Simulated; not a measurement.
# La2O2Se, PBE: a self-consistent calculation at fixed positions

Program: an electronic-structure code (development build), plane waves with its own PAW datasets. The cell is a known structure type with other elements put in, then strained and with its atoms displaced. It was generated, and needn't be a real material.

## Input

Lengths are in Å, energies in eV and positions fractional. Keys for the starting density, mixing and convergence are left out.

```yaml
crystal:
  lattice:
    - [0.04215, 4.000187, 0.017158]
    - [3.921851, 0.04215, -0.051348]
    - [2.063648, 1.993886, -6.028063]
  atoms:
    - { symbol: La, position: [0.349315, 0.333921, 0.3163] }
    - { symbol: La, position: [0.653083, 0.669216, 0.690395] }
    - { symbol: O, position: [0.746187, 0.234482, 0.518641] }
    - { symbol: O, position: [0.257247, 0.758574, 0.489646] }
    - { symbol: Se, position: [0.995232, 0.981636, 0.99875] }
kpoints:
  mp_grid: { grid: [5, 5, 3], shift: [0.0, 0.5, 0.0] }
magnetization:
  spin_polarized: false
scf:
  occupations: { method: methfessel_paxton, width: 0.0192 }
  lower_state_search: "off"
hamiltonian:
  pseudopotentials: { kind: paw }
  xc: pbe
basis:
  ecutwfc: 420
```

## Result

- Free energy: -19113.8574 eV per cell, -3822.7715 eV per atom (its zero depends on the PAW datasets)
- Energy extrapolated to zero smearing: -19113.8574 eV per cell
- Valence electrons: 50
- k-points at the start of the run: 38
- Spin: not polarised

Electrons near each atom are the smooth valence density's integral over a sphere (radii in Å: La 1.40, O 0.95, Se 1.40). The spheres may overlap, only waves up to 11 Å⁻¹ are summed, and the values aren't ionic charges.

| Atom | Electrons |
|---|---|
| La 1 | 8.44 |
| La 2 | 8.48 |
| O 3 | 5.81 |
| O 4 | 5.81 |
| Se 5 | 15.05 |

Long-wave Fourier components of the smooth valence density, as the integral over the cell of the density times exp(-iG·r), in electrons:

| h k l | d, Å | Re | Im |
|---|---|---|---|
| 0 0 1 | 6.009 | -3.16 | 0.55 |
| 1 0 0 | 3.805 | 5.65 | 0.44 |
| 1 0 1 | 3.784 | 5.98 | 0.67 |
| 0 1 1 | 3.757 | 5.74 | 1.75 |
| 0 1 0 | 3.698 | 7.67 | 1.51 |
| 0 0 2 | 3.005 | 14.1 | -0.05 |
| 1 0 -1 | 2.844 | 18.9 | 0.35 |
| 0 1 2 | 2.840 | 16.7 | 1.04 |
| 1 1 1 | 2.830 | 8.89 | 1.45 |
| 1 0 2 | 2.817 | 19.0 | 0.04 |
| 1 -1 0 | 2.770 | 8.64 | -0.58 |
| 0 1 -1 | 2.765 | 15.8 | 1.13 |
| 1 1 2 | 2.573 | 15.6 | 1.35 |
| 1 1 0 | 2.548 | 15.1 | 1.52 |

This state isn't known to be the ground state.
